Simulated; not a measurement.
# P2Ni2Eu, PBE: a self-consistent calculation at fixed positions

Program: an electronic-structure code (development build), plane waves with its own PAW datasets. The cell is strained, with displaced atoms. It was generated, and needn't be a real material.

## Input

Lengths are in Å, energies in eV and positions fractional. Keys for the starting density, mixing and convergence are left out.

```yaml
crystal:
  lattice:
    - [-0.000917, 3.959363, 0.000983]
    - [3.959283, -0.000917, 0.000496]
    - [1.978586, 1.978041, -4.758848]
  atoms:
    - { symbol: P, position: [0.331625, 0.379169, 0.263022] }
    - { symbol: P, position: [0.63524, 0.645474, 0.784019] }
    - { symbol: Ni, position: [0.757565, 0.188751, 0.516604] }
    - { symbol: Ni, position: [0.256013, 0.713825, 0.549112] }
    - { symbol: Eu, position: [0.996104, 0.072275, 0.977414] }
kpoints:
  mp_grid: { grid: [5, 5, 4], shift: [0.5, 0.5, 0.0] }
magnetization:
  spin_polarized: false
scf:
  occupations: { method: fermi_dirac }
  lower_state_search: "off"
hamiltonian:
  pseudopotentials: { kind: paw }
  xc: pbe
basis:
  ecutwfc: 420
```

## Result

- Free energy: -21954.9216 eV per cell, -4390.9843 eV per atom (its zero depends on the PAW datasets)
- Energy extrapolated to zero smearing: -21954.5111 eV per cell
- Valence electrons: 63
- k-points at the start of the run: 51
- Spin: not polarised

Electrons near each atom are the smooth valence density's integral over a sphere (radii in Å: P 1.39, Ni 1.38, Eu 1.40). The spheres may overlap, only waves up to 11 Å⁻¹ are summed, and the values aren't ionic charges.

| Atom | Electrons |
|---|---|
| P 1 | 4.91 |
| P 2 | 5.20 |
| Ni 3 | 18.13 |
| Ni 4 | 17.99 |
| Eu 5 | 14.92 |

Long-wave Fourier components of the smooth valence density, as the integral over the cell of the density times exp(-iG·r), in electrons:

| h k l | d, Å | Re | Im |
|---|---|---|---|
| 0 0 1 | 4.760 | -17.6 | 8.34 |
| 1 0 0 | 3.656 | 8.56 | -0.01 |
| 0 1 0 | 3.656 | 9.00 | -4.02 |
| 0 1 1 | 3.655 | 1.56 | -3.15 |
| 1 0 1 | 3.655 | 9.62 | 1.36 |
| 1 -1 0 | 2.800 | -13.8 | 13.7 |
| 1 1 1 | 2.799 | -14.5 | -4.40 |
| 1 0 -1 | 2.477 | 6.80 | -0.95 |
| 0 1 -1 | 2.476 | 8.44 | -4.04 |
| 0 1 2 | 2.476 | 15.7 | -2.49 |
| 1 0 2 | 2.475 | 4.05 | 4.37 |
| 1 -1 -1 | 2.414 | 30.5 | -0.93 |
| 1 -1 1 | 2.413 | 27.0 | -8.34 |
| 1 1 0 | 2.413 | 29.7 | 3.10 |

This state isn't known to be the ground state. Spin polarisation was switched off, and a magnetic state may lie much lower.
